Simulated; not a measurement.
# ThSi2Mn2, r2SCAN with spin-orbit coupling: a self-consistent calculation at fixed positions

Program: an electronic-structure code (development build), plane waves with its own PAW datasets. The cell is strained, with displaced atoms. It was generated, and needn't be a real material.

## Input

Lengths are in Å, energies in eV and positions fractional. Keys for the starting density, mixing and convergence are left out.

```yaml
crystal:
  lattice:
    - [-0.005017, 3.918084, 0.094094]
    - [4.0005, -0.005017, 0.004958]
    - [1.991272, 1.833762, -5.316498]
  atoms:
    - { symbol: Th, position: [0.051206, 0.999678, 0.983056] }
    - { symbol: Si, position: [0.41701, 0.400942, 0.217586] }
    - { symbol: Si, position: [0.643146, 0.617539, 0.737643] }
    - { symbol: Mn, position: [0.715972, 0.222124, 0.519633] }
    - { symbol: Mn, position: [0.25932, 0.799738, 0.537445] }
kpoints:
  mp_grid: { grid: [5, 5, 4], shift: [0.5, 0.5, 0.0] }
magnetization:
  noncollinear: true
  spin_orbit: true
scf:
  occupations: { method: cold, width: 0.0329 }
hamiltonian:
  pseudopotentials: { kind: paw_fr }
  xc: r2scan
basis:
  ecutwfc: 500
```

## Result

- Free energy: -22297.3829 eV per cell, -4459.4766 eV per atom (its zero depends on the PAW datasets)
- Energy extrapolated to zero smearing: -22297.3824 eV per cell
- Valence electrons: 50
- k-points at the start of the run: 51
- Spin: spinor wavefunctions, with every site's spin moment under 0.01 μB

Electrons near each atom are the smooth valence density's integral over a sphere (radii in Å: Th 1.40, Si 1.40, Mn 1.40). The spheres may overlap, only waves up to 11 Å⁻¹ are summed, and the values aren't ionic charges.

| Atom | Electrons |
|---|---|
| Th 1 | 8.56 |
| Si 2 | 3.59 |
| Si 3 | 4.06 |
| Mn 4 | 14.88 |
| Mn 5 | 14.93 |

Long-wave Fourier components of the smooth valence density, as its integral over the cell times exp(-iG·r), in electrons:

| h k l | d, Å | Re | Im |
|---|---|---|---|
| 0 0 1 | 5.362 | -17.6 | 5.70 |
| 0 1 0 | 3.751 | 8.49 | -0.19 |
| 0 1 1 | 3.745 | -3.65 | 2.15 |
| 1 0 0 | 3.734 | -0.61 | -1.54 |
| 1 0 1 | 3.623 | 7.29 | -1.51 |
| 1 -1 0 | 2.802 | -14.8 | -4.20 |
| 1 1 1 | 2.794 | -12.9 | 2.23 |
| 1 0 -1 | 2.704 | 5.13 | -1.19 |
| 0 0 2 | 2.681 | 19.2 | -6.63 |
| 0 1 -1 | 2.669 | 0.14 | -0.91 |
| 0 1 2 | 2.662 | 9.95 | -1.95 |
| 1 0 2 | 2.580 | -1.02 | 1.12 |
| 1 -1 -1 | 2.516 | 19.4 | 4.83 |
| 1 1 0 | 2.515 | 19.6 | -0.64 |

A later search on this cell and these settings reached a state 242 meV per atom lower, so the state above isn't the ground state.
